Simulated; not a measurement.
# LaSi2Co2, r2SCAN: a self-consistent calculation at fixed positions

Program: an electronic-structure code (development build), plane waves with its own PAW datasets. The cell is strained, with displaced atoms. It was generated, and needn't be a real material.

## Input

Lengths are in Å, energies in eV and positions fractional. Keys for the starting density, mixing and convergence are left out.

```yaml
crystal:
  lattice:
    - [0.050771, 4.20499, -0.108975]
    - [4.031135, 0.050771, 0.058624]
    - [1.967417, 2.264574, -4.870979]
  atoms:
    - { symbol: La, position: [0.036387, 0.014225, 0.977022] }
    - { symbol: Si, position: [0.375259, 0.375852, 0.249404] }
    - { symbol: Si, position: [0.62785, 0.604002, 0.752291] }
    - { symbol: Co, position: [0.754924, 0.262196, 0.483369] }
    - { symbol: Co, position: [0.243159, 0.74638, 0.510175] }
kpoints:
  mp_grid: { grid: [5, 5, 4], shift: [0.5, 0.5, 0.0] }
magnetization:
  spin_polarized: false
scf:
  occupations: { method: fermi_dirac, width: 0.0483 }
  lower_state_search: "off"
hamiltonian:
  pseudopotentials: { kind: paw }
  xc: r2scan
basis:
  ecutwfc: 500
```

## Result

- Free energy: -17808.4576 eV per cell, -3561.6915 eV per atom (its zero depends on the PAW datasets)
- Energy extrapolated to zero smearing: -17808.4417 eV per cell
- Valence electrons: 53
- k-points at the start of the run: 51
- Spin: not polarised

Electrons near each atom are the smooth valence density's integral over a sphere (radii in Å: La 1.40, Si 1.40, Co 1.39). The spheres may overlap, only waves up to 11 Å⁻¹ are summed, and the values aren't ionic charges.

| Atom | Electrons |
|---|---|
| La 1 | 8.29 |
| Si 2 | 3.67 |
| Si 3 | 3.71 |
| Co 4 | 16.83 |
| Co 5 | 16.83 |

Long-wave Fourier components of the smooth valence density, as the integral over the cell of the density times exp(-iG·r), in electrons:

| h k l | d, Å | Re | Im |
|---|---|---|---|
| 0 0 1 | 4.839 | -22.8 | 0.44 |
| 1 0 1 | 3.931 | 4.41 | -0.43 |
| 1 0 0 | 3.778 | 3.95 | -1.25 |
| 0 1 0 | 3.761 | 1.43 | -0.64 |
| 0 1 1 | 3.679 | 2.16 | 0.16 |
| 1 1 1 | 2.946 | -19.3 | -0.54 |
| 1 -1 0 | 2.870 | -19.2 | -1.48 |
| 1 0 2 | 2.628 | 0.97 | 0.02 |
| 0 1 -1 | 2.557 | 6.65 | -0.75 |
| 1 -1 1 | 2.535 | 25.7 | 1.23 |
| 1 1 2 | 2.534 | 25.6 | 0.36 |
| 1 1 0 | 2.498 | 25.2 | -1.30 |
| 1 0 -1 | 2.493 | 0.54 | -0.96 |
| 0 1 2 | 2.481 | 6.05 | 0.61 |

This state isn't known to be the ground state. Spin polarisation was switched off, and a magnetic state may lie much lower.
